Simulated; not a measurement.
# Cu4CdYb, PBE: a self-consistent calculation at fixed positions

Program: an electronic-structure code (development build), plane waves with its own PAW datasets. The cell is strained, with displaced atoms. It was generated, and needn't be a real material.

## Input

Lengths are in Å, energies in eV and positions fractional. Keys for the starting density, mixing and convergence are left out.

```yaml
crystal:
  lattice:
    - [-0.006718, 3.465001, 3.520964]
    - [3.414707, 0.004196, 3.51005]
    - [3.397495, 3.436875, 0.021408]
  atoms:
    - { symbol: Cu, position: [0.37307, 0.416569, 0.362247] }
    - { symbol: Cu, position: [0.889108, 0.327874, 0.414242] }
    - { symbol: Cu, position: [0.379844, 0.361917, 0.864714] }
    - { symbol: Cu, position: [0.391027, 0.860052, 0.381135] }
    - { symbol: Cd, position: [0.957691, 0.995605, 0.028022] }
    - { symbol: Yb, position: [0.726346, 0.752557, 0.767922] }
kpoints:
  mp_grid: { grid: [5, 5, 5], shift: [0.0, 0.0, 0.0] }
magnetization:
  spin_polarized: false
scf:
  occupations: { method: fermi_dirac }
  lower_state_search: "off"
hamiltonian:
  pseudopotentials: { kind: paw }
  xc: pbe
basis:
  ecutwfc: 420
```

## Result

- Free energy: -48550.2651 eV per cell, -8091.7108 eV per atom (its zero depends on the PAW datasets)
- Energy extrapolated to zero smearing: -48550.1620 eV per cell
- Valence electrons: 120
- k-points at the start of the run: 63
- Spin: not polarised

Electrons near each atom are the smooth valence density's integral over a sphere (radii in Å: Cu 1.40, Cd 1.40, Yb 1.40). The spheres may overlap, only waves up to 11 Å⁻¹ are summed, and the values aren't ionic charges.

| Atom | Electrons |
|---|---|
| Cu 1 | 18.99 |
| Cu 2 | 18.94 |
| Cu 3 | 18.99 |
| Cu 4 | 19.04 |
| Cd 5 | 19.01 |
| Yb 6 | 22.28 |

Long-wave Fourier components of the smooth valence density, as its integral over the cell times exp(-iG·r), in electrons:

| h k l | d, Å | Re | Im |
|---|---|---|---|
| 1 0 0 | 4.005 | -10.9 | 0.36 |
| 1 1 1 | 3.995 | -9.27 | 3.57 |
| 0 1 0 | 3.989 | -5.74 | -2.90 |
| 0 0 1 | 3.962 | -7.98 | -3.41 |
| 1 1 0 | 3.505 | 2.57 | 1.75 |
| 1 0 1 | 3.449 | -6.97 | 1.33 |
| 0 1 1 | 3.409 | 2.06 | 0.04 |
| 2 1 1 | 2.470 | 24.9 | 9.66 |
| 1 2 1 | 2.448 | 26.1 | 12.4 |
| 0 1 -1 | 2.447 | 22.9 | 4.10 |
| 1 0 -1 | 2.440 | 24.2 | 6.03 |
| 1 -1 0 | 2.433 | 25.7 | 14.5 |
| 1 1 2 | 2.416 | 25.0 | -7.89 |
| 2 2 1 | 2.111 | 26.8 | 28.4 |

This state isn't known to be the ground state.
